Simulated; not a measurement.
# B4Ru2, PBE: a self-consistent calculation at fixed positions

Program: an electronic-structure code (development build), plane waves with its own PAW datasets. The cell is strained, with displaced atoms. It was generated, and needn't be a real material.

## Input

Lengths are in Å, energies in eV and positions fractional. Keys for the starting density, mixing and convergence are left out.

```yaml
crystal:
  lattice:
    - [4.746287, -0.043913, -0.015838]
    - [-0.027085, 2.895749, 0.013888]
    - [-0.013792, 0.019608, 4.099513]
  atoms:
    - { symbol: B, position: [0.045645, 0.187342, 0.651463] }
    - { symbol: B, position: [0.451045, 0.252937, 0.640689] }
    - { symbol: B, position: [0.557933, 0.744518, 0.415909] }
    - { symbol: B, position: [0.939953, 0.711629, 0.321037] }
    - { symbol: Ru, position: [0.251163, 0.169667, 0.226252] }
    - { symbol: Ru, position: [0.71513, 0.84698, 0.857872] }
kpoints:
  mp_grid: { grid: [4, 6, 5], shift: [0.5, 0.0, 0.5] }
magnetization:
  spin_polarized: false
scf:
  occupations: { method: methfessel_paxton, width: 0.0323 }
  lower_state_search: "off"
hamiltonian:
  pseudopotentials: { kind: paw }
  xc: pbe
basis:
  ecutwfc: 420
```

## Result

- Free energy: -12380.2962 eV per cell, -2063.3827 eV per atom (its zero depends on the PAW datasets)
- Energy extrapolated to zero smearing: -12380.2962 eV per cell
- Valence electrons: 44
- k-points at the start of the run: 60
- Spin: not polarised

Electrons near each atom are the smooth valence density's integral over a sphere (radii in Å: B 1.15, Ru 1.40). The spheres may overlap, only waves up to 11 Å⁻¹ are summed, and the values aren't ionic charges.

| Atom | Electrons |
|---|---|
| B 1 | 3.14 |
| B 2 | 3.67 |
| B 3 | 3.54 |
| B 4 | 3.17 |
| Ru 5 | 15.97 |
| Ru 6 | 15.87 |

Long-wave Fourier components of the smooth valence density, as its integral over the cell times exp(-iG·r), in electrons:

| h k l | d, Å | Re | Im |
|---|---|---|---|
| 1 0 0 | 4.746 | -2.93 | 0.00 |
| 0 0 1 | 4.099 | 4.33 | -2.14 |
| 1 0 -1 | 3.112 | 15.4 | 6.62 |
| 1 0 1 | 3.092 | -16.6 | 2.34 |
| 0 1 0 | 2.895 | 10.1 | -0.43 |
| 1 -1 0 | 2.492 | 13.7 | 1.72 |
| 1 1 0 | 2.451 | -15.0 | -0.87 |
| 0 1 1 | 2.376 | -5.67 | 3.07 |
| 2 0 0 | 2.373 | -11.4 | -3.05 |
| 0 1 -1 | 2.354 | 11.7 | 2.54 |
| 1 -1 -1 | 2.141 | 9.81 | 4.25 |
| 1 -1 1 | 2.119 | -4.09 | 0.43 |
| 1 1 1 | 2.108 | -8.66 | 2.61 |
| 1 1 -1 | 2.100 | 0.72 | 0.10 |

This state isn't known to be the ground state.
